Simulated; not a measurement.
# KO8AuS2, r2SCAN: a self-consistent calculation at fixed positions

Program: an electronic-structure code (development build), plane waves with its own PAW datasets. The cell is a known structure type with other elements put in, at an estimated volume, with no exact symmetry. It was generated, and needn't be a real material.

## Input

Lengths are in Å, energies in eV and positions fractional. Keys for the starting density, mixing and convergence are left out.

```yaml
crystal:
  lattice:
    - [0.0352756, 5.20110068, 0.08074756]
    - [5.14336302, -2.56414876, -0.11295901]
    - [3.24009884, -0.08003424, -6.54483446]
  atoms:
    - { symbol: K, position: [0.513026, 0.992457, 0.500891] }
    - { symbol: O, position: [0.675226, 0.359511, 0.073688] }
    - { symbol: O, position: [0.327796, 0.641742, 0.924398] }
    - { symbol: Au, position: [0.002381, 0.994628, 0.01308] }
    - { symbol: O, position: [0.368323, 0.237803, 0.785059] }
    - { symbol: O, position: [0.133608, 0.758352, 0.202862] }
    - { symbol: O, position: [0.625412, 0.757799, 0.213254] }
    - { symbol: O, position: [0.851342, 0.230757, 0.799102] }
    - { symbol: S, position: [0.702371, 0.427358, 0.835138] }
    - { symbol: S, position: [0.299398, 0.60351, 0.159309] }
    - { symbol: O, position: [0.865919, 0.718539, 0.672063] }
    - { symbol: O, position: [0.169221, 0.291589, 0.33624] }
kpoints:
  mp_grid: { grid: [4, 4, 3], shift: [0.0, 0.5, 0.5] }
magnetization:
  spin_polarized: false
scf:
  occupations: { method: fermi_dirac, width: 0.0923 }
  lower_state_search: "off"
hamiltonian:
  pseudopotentials: { kind: paw }
  xc: r2scan
basis:
  ecutwfc: 500
```

## Result

- Free energy: -21057.9499 eV per cell, -1754.8292 eV per atom (its zero depends on the PAW datasets)
- Energy extrapolated to zero smearing: -21057.9499 eV per cell
- Valence electrons: 88
- k-points at the start of the run: 24
- Spin: not polarised

Electrons near each atom are the smooth valence density's integral over a sphere (radii in Å: K 1.40, O 0.95, Au 1.40, S 1.32). The spheres may overlap, only waves up to 11 Å⁻¹ are summed, and the values aren't ionic charges.

| Atom | Electrons |
|---|---|
| K 1 | 7.79 |
| O 2 | 5.70 |
| O 3 | 5.68 |
| Au 4 | 18.27 |
| O 5 | 5.66 |
| O 6 | 5.90 |
| O 7 | 5.76 |
| O 8 | 5.70 |
| S 9 | 7.95 |
| S 10 | 7.90 |
| O 11 | 5.92 |
| O 12 | 5.78 |

Long-wave Fourier components of the smooth valence density, as its integral over the cell times exp(-iG·r), in electrons:

| h k l | d, Å | Re | Im |
|---|---|---|---|
| 0 0 1 | 6.496 | 24.4 | -1.02 |
| 0 1 1 | 4.968 | 11.7 | -0.06 |
| 0 1 0 | 4.592 | 7.68 | 1.46 |
| 1 0 0 | 4.577 | 6.63 | -0.13 |
| 1 -1 0 | 4.474 | 8.82 | -0.54 |
| 1 -1 -1 | 4.207 | 3.45 | -0.12 |
| 1 0 1 | 4.152 | 3.61 | -0.66 |
| 0 1 2 | 3.514 | 31.0 | -2.40 |
| 1 0 -1 | 3.432 | 18.8 | 0.48 |
| 1 -1 1 | 3.318 | 17.1 | -2.38 |
| 0 0 2 | 3.248 | 0.08 | -1.81 |
| 0 1 -1 | 3.135 | -7.71 | 1.14 |
| 1 -1 -2 | 3.010 | 10.9 | 1.88 |
| 1 0 2 | 2.941 | 10.4 | -2.27 |

This state isn't known to be the ground state.
